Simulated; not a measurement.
# Pt4P8, r2SCAN: a self-consistent calculation at fixed positions

Program: an electronic-structure code (development build), plane waves with its own PAW datasets. The cell is a slab in vacuum. It was generated, and needn't be a real material.

## Input

Lengths are in Å, energies in eV and positions fractional. Keys for the starting density, mixing and convergence are left out.

```yaml
crystal:
  lattice:
    - [5.776395, 0.0, 0.0]
    - [-0.000326, -8.164511, 0.0]
    - [0.0, 0.0, 15.311624]
  atoms:
    - { symbol: Pt, position: [0.970662, 0.440479, 0.250023] }
    - { symbol: Pt, position: [0.482237, 0.683948, 0.110502] }
    - { symbol: Pt, position: [0.465299, 0.209658, 0.111168] }
    - { symbol: Pt, position: [0.973876, 0.934018, 0.220998] }
    - { symbol: P, position: [0.371691, 0.819129, 0.240989] }
    - { symbol: P, position: [0.107481, 0.192857, 0.163242] }
    - { symbol: P, position: [0.911762, 0.794597, 0.103816] }
    - { symbol: P, position: [0.629683, 0.451028, 0.175782] }
    - { symbol: P, position: [0.611508, 0.055296, 0.226346] }
    - { symbol: P, position: [0.899397, 0.194528, 0.033776] }
    - { symbol: P, position: [0.095127, 0.609096, 0.087012] }
    - { symbol: P, position: [0.370834, 0.909999, 0.034784] }
kpoints:
  mp_grid: { grid: [3, 3, 1], shift: [0.5, 0.5, 0.0] }
magnetization:
  spin_polarized: false
scf:
  occupations: { method: fermi_dirac }
  lower_state_search: "off"
hamiltonian:
  pseudopotentials: { kind: paw }
  xc: r2scan
basis:
  ecutwfc: 500
```

## Result

- Free energy: -56214.5383 eV per cell, -4684.5449 eV per atom (its zero depends on the PAW datasets)
- Energy extrapolated to zero smearing: -56214.4244 eV per cell
- Valence electrons: 112
- k-points at the start of the run: 5
- Spin: not polarised

Electrons near each atom are the smooth valence density's integral over a sphere (radii in Å: Pt 1.40, P 1.39). The spheres may overlap, only waves up to 11 Å⁻¹ are summed, and the values aren't ionic charges.

| Atom | Electrons |
|---|---|
| Pt 1 | 16.86 |
| Pt 2 | 17.32 |
| Pt 3 | 17.15 |
| Pt 4 | 17.28 |
| P 5 | 4.44 |
| P 6 | 4.79 |
| P 7 | 5.26 |
| P 8 | 4.69 |
| P 9 | 4.62 |
| P 10 | 4.09 |
| P 11 | 4.91 |
| P 12 | 4.25 |

Long-wave Fourier components of the smooth valence density, as the integral over the cell of the density times exp(-iG·r), in electrons:

| h k l | d, Å | Re | Im |
|---|---|---|---|
| 0 0 1 | 15.312 | 53.1 | -82.8 |
| 0 1 0 | 8.165 | 3.49 | 1.99 |
| 0 0 2 | 7.656 | -28.1 | -58.6 |
| 0 1 1 | 7.204 | 4.67 | 0.44 |
| 0 1 -1 | 7.204 | 2.12 | 3.11 |
| 1 0 0 | 5.776 | 1.64 | -0.14 |
| 0 1 2 | 5.585 | 2.62 | -1.90 |
| 0 1 -2 | 5.585 | -2.10 | 3.06 |
| 1 0 1 | 5.405 | -12.6 | -12.8 |
| 1 0 -1 | 5.405 | -17.1 | 5.01 |
| 0 0 3 | 5.104 | -27.6 | -2.02 |
| 1 -1 0 | 4.716 | -3.35 | -0.77 |
| 1 1 0 | 4.715 | 2.25 | -3.11 |
| 1 0 2 | 4.611 | -28.7 | 11.4 |

This state isn't known to be the ground state.
